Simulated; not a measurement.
# Ni2Cl6Fe2, r2SCAN: a self-consistent calculation at fixed positions

Program: an electronic-structure code (development build), plane waves with its own PAW datasets. The cell is a slab in vacuum. It was generated, and needn't be a real material.

## Input

Lengths are in Å, energies in eV and positions fractional. Keys for the starting density, mixing and convergence are left out.

```yaml
crystal:
  lattice:
    - [5.215939, 0.0, 0.0]
    - [0.279947, -6.579988, 0.0]
    - [0.0, 0.0, 21.73483182]
  atoms:
    - { symbol: Ni, position: [0.746749, 0.148101, 0.6085277] }
    - { symbol: Ni, position: [0.278399, 0.634903, 0.5143512] }
    - { symbol: Cl, position: [0.252608, 0.13927, 0.51385351] }
    - { symbol: Cl, position: [0.768759, 0.370294, 0.4816013] }
    - { symbol: Cl, position: [0.263762, 0.338043, 0.39658914] }
    - { symbol: Cl, position: [0.75694, 0.639219, 0.60892267] }
    - { symbol: Cl, position: [0.214942, 0.903946, 0.39107733] }
    - { symbol: Cl, position: [0.751236, 0.86929, 0.47011851] }
    - { symbol: Fe, position: [0.01026, 0.135776, 0.43723655] }
    - { symbol: Fe, position: [0.474876, 0.113523, 0.43791949] }
kpoints:
  mp_grid: { grid: [4, 3, 1], shift: [0.5, 0.5, 0.0] }
magnetization:
  spin_polarized: false
scf:
  occupations: { method: fermi_dirac }
  lower_state_search: "off"
hamiltonian:
  pseudopotentials: { kind: paw }
  xc: r2scan
efield:
  axis: 3
  dipole_correction: true
  amplitude: 0.088
basis:
  ecutwfc: 500
```

## Result

- Free energy: -27159.1961 eV per cell, -2715.9196 eV per atom (its zero depends on the PAW datasets)
- Energy extrapolated to zero smearing: -27158.8926 eV per cell
- Valence electrons: 110
- k-points at the start of the run: 6
- Spin: not polarised

Electrons near each atom are the smooth valence density's integral over a sphere (radii in Å: Ni 1.38, Cl 1.28, Fe 1.40). The spheres may overlap, only waves up to 11 Å⁻¹ are summed, and the values aren't ionic charges.

| Atom | Electrons |
|---|---|
| Ni 1 | 16.70 |
| Ni 2 | 16.70 |
| Cl 3 | 6.51 |
| Cl 4 | 6.28 |
| Cl 5 | 6.52 |
| Cl 6 | 6.08 |
| Cl 7 | 6.40 |
| Cl 8 | 6.29 |
| Fe 9 | 16.64 |
| Fe 10 | 16.61 |

Long-wave Fourier components of the smooth valence density, as its integral over the cell times exp(-iG·r), in electrons:

| h k l | d, Å | Re | Im |
|---|---|---|---|
| 0 0 1 | 21.735 | -97.7 | -4.93 |
| 0 0 2 | 10.867 | 66.3 | 10.8 |
| 0 0 3 | 7.245 | -29.0 | -17.5 |
| 0 1 0 | 6.580 | 21.2 | -22.9 |
| 0 1 1 | 6.298 | -21.6 | 12.8 |
| 0 1 -1 | 6.298 | -13.9 | 25.5 |
| 0 1 2 | 5.629 | 16.8 | 2.86 |
| 0 1 -2 | 5.629 | 0.29 | -21.2 |
| 0 0 4 | 5.434 | -0.40 | 23.4 |
| 1 0 0 | 5.211 | -1.44 | -2.61 |
| 1 0 1 | 5.068 | -16.3 | 3.92 |
| 1 0 -1 | 5.068 | 19.6 | 5.87 |
| 0 1 3 | 4.871 | -9.99 | -20.3 |
| 0 1 -3 | 4.871 | 16.4 | 12.9 |

This state isn't known to be the ground state.
